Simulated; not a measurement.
# Fe6B6Tm3, PBE: a self-consistent calculation at fixed positions

Program: an electronic-structure code (development build), plane waves with its own PAW datasets. The cell is a slab in vacuum. It was generated, and needn't be a real material.

## Input

Lengths are in Å, energies in eV and positions fractional. Keys for the starting density, mixing and convergence are left out.

```yaml
crystal:
  lattice:
    - [5.346157, 0.0, 0.0]
    - [1.168773, 3.328678, 0.0]
    - [0.0, 0.0, 26.01983239]
  atoms:
    - { symbol: Fe, position: [0.516578, 0.763836, 0.3266739] }
    - { symbol: Fe, position: [0.810523, 0.567194, 0.44739086] }
    - { symbol: Fe, position: [0.001187, 0.460984, 0.57526443] }
    - { symbol: Fe, position: [0.668546, 0.1131, 0.38993363] }
    - { symbol: Fe, position: [0.927144, 0.051083, 0.51784214] }
    - { symbol: Fe, position: [0.124231, 0.904612, 0.63618552] }
    - { symbol: B, position: [0.330597, 0.320826, 0.34394863] }
    - { symbol: B, position: [0.555615, 0.167125, 0.47064282] }
    - { symbol: B, position: [0.805368, 0.036752, 0.59076748] }
    - { symbol: B, position: [0.895982, 0.510586, 0.37847538] }
    - { symbol: B, position: [0.107269, 0.473656, 0.499333] }
    - { symbol: B, position: [0.329222, 0.333869, 0.61750515] }
    - { symbol: Tm, position: [0.201893, 0.878811, 0.42085064] }
    - { symbol: Tm, position: [0.456598, 0.781334, 0.5478602] }
    - { symbol: Tm, position: [0.696167, 0.584686, 0.67332611] }
kpoints:
  mp_grid: { grid: [4, 5, 1], shift: [0.0, 0.5, 0.0] }
magnetization:
  spin_polarized: false
scf:
  occupations: { method: fermi_dirac }
  lower_state_search: "off"
hamiltonian:
  pseudopotentials: { kind: paw }
  xc: pbe
efield:
  axis: 3
  dipole_correction: true
basis:
  ecutwfc: 420
```

## Result

- Free energy: -66549.7411 eV per cell, -4436.6494 eV per atom (its zero depends on the PAW datasets)
- Energy extrapolated to zero smearing: -66548.9819 eV per cell
- Valence electrons: 183
- k-points at the start of the run: 11
- Spin: not polarised

Electrons near each atom are the smooth valence density's integral over a sphere (radii in Å: Fe 1.40, B 1.15, Tm 1.40). The spheres may overlap, only waves up to 11 Å⁻¹ are summed, and the values aren't ionic charges.

| Atom | Electrons |
|---|---|
| Fe 1 | 15.71 |
| Fe 2 | 16.55 |
| Fe 3 | 16.74 |
| Fe 4 | 16.28 |
| Fe 5 | 16.57 |
| Fe 6 | 16.10 |
| B 7 | 2.76 |
| B 8 | 2.70 |
| B 9 | 3.09 |
| B 10 | 2.97 |
| B 11 | 3.06 |
| B 12 | 2.86 |
| Tm 13 | 21.09 |
| Tm 14 | 21.08 |
| Tm 15 | 20.87 |

Long-wave Fourier components of the smooth valence density, as its integral over the cell times exp(-iG·r), in electrons:

| h k l | d, Å | Re | Im |
|---|---|---|---|
| 0 0 1 | 26.020 | -142 | 6.25 |
| 0 0 2 | 13.010 | 52.7 | -5.02 |
| 0 0 3 | 8.673 | 18.1 | -2.22 |
| 0 0 4 | 6.505 | -33.3 | 6.42 |
| 0 0 5 | 5.204 | 12.4 | -0.37 |
| 1 0 0 | 5.044 | 1.77 | 16.1 |
| 1 0 1 | 4.952 | -12.9 | 7.31 |
| 1 0 -1 | 4.952 | -5.30 | -24.5 |
| 1 0 2 | 4.703 | 19.4 | -22.3 |
| 1 0 -2 | 4.703 | 23.0 | 12.7 |
| 1 0 3 | 4.360 | -7.75 | 10.9 |
| 1 0 -3 | 4.360 | -33.0 | 4.09 |
| 0 0 6 | 4.337 | 1.13 | -14.1 |
| 1 0 4 | 3.986 | -12.3 | 19.4 |

This state isn't known to be the ground state.
